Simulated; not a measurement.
# Zn2Th, a composed functional: a self-consistent calculation at fixed positions

Program: an electronic-structure code (development build), plane waves with its own PAW datasets. The cell is strained, with displaced atoms. It was generated, and needn't be a real material.

## Input

Lengths are in Å, energies in eV and positions fractional. Keys for the starting density, mixing and convergence are left out.

```yaml
crystal:
  lattice:
    - [4.555338, -0.199414, -0.038283]
    - [-2.450367, 4.171649, 0.012672]
    - [-0.031651, -0.006176, 3.905485]
  atoms:
    - { symbol: Zn, position: [0.346822, 0.73348, 0.518092] }
    - { symbol: Zn, position: [0.642392, 0.401588, 0.501181] }
    - { symbol: Th, position: [0.939572, 0.957611, 0.94956] }
kpoints:
  mp_grid: { grid: [3, 3, 3], shift: [0, 0, 0] }
magnetization:
  spin_polarized: false
scf:
  occupations: { method: gaussian, width: 0.1812 }
hamiltonian:
  pseudopotentials: { kind: paw }
  xc:
    exchange: pbe
    correlation: pbe
    exx: [{ coeff: 0.398, omega: 0.514 }, { coeff: 0.112 }]
basis:
  ecutwfc: 420
```

## Result

The hybrid ran on the mesh above. Its free energy and density were then corrected to a 5×5×5 mesh, by adding the change that a PBE run showed between the two meshes.

- Free energy: -19873.7204 eV per cell, -6624.5735 eV per atom (its zero depends on the PAW datasets)
- Valence electrons: 36
- k-points at the start of the run: 14
- Spin: not polarised

Electrons near each atom are the smooth valence density's integral over a sphere (radii in Å: Zn 1.40, Th 1.40). The spheres may overlap, only waves up to 11 Å⁻¹ are summed, and the values aren't ionic charges.

| Atom | Electrons |
|---|---|
| Zn 1 | 11.34 |
| Zn 2 | 11.32 |
| Th 3 | 8.40 |

Long-wave Fourier components of the smooth valence density, as the integral over the cell of the density times exp(-iG·r), in electrons:

| h k l | d, Å | Re | Im |
|---|---|---|---|
| 1 -1 0 | 4.118 | -0.70 | -2.71 |
| 0 1 0 | 4.061 | -3.12 | 5.75 |
| 0 0 1 | 3.905 | -13.7 | 3.04 |
| 1 0 0 | 3.826 | -6.22 | 1.74 |
| 1 -1 -1 | 2.852 | 9.43 | 2.93 |
| 0 1 -1 | 2.821 | 11.5 | -3.43 |
| 1 -1 1 | 2.815 | 7.96 | 3.50 |
| 0 1 1 | 2.809 | 9.18 | -1.83 |
| 1 0 -1 | 2.755 | 11.9 | 1.00 |
| 1 0 1 | 2.711 | 12.4 | 1.50 |
| 1 -2 0 | 2.419 | 11.4 | 10.9 |
| 2 -1 0 | 2.271 | 13.6 | 7.26 |
| 1 1 0 | 2.242 | 14.1 | -4.22 |
| 1 -2 -1 | 2.061 | -6.48 | -11.1 |

This state isn't known to be the ground state.
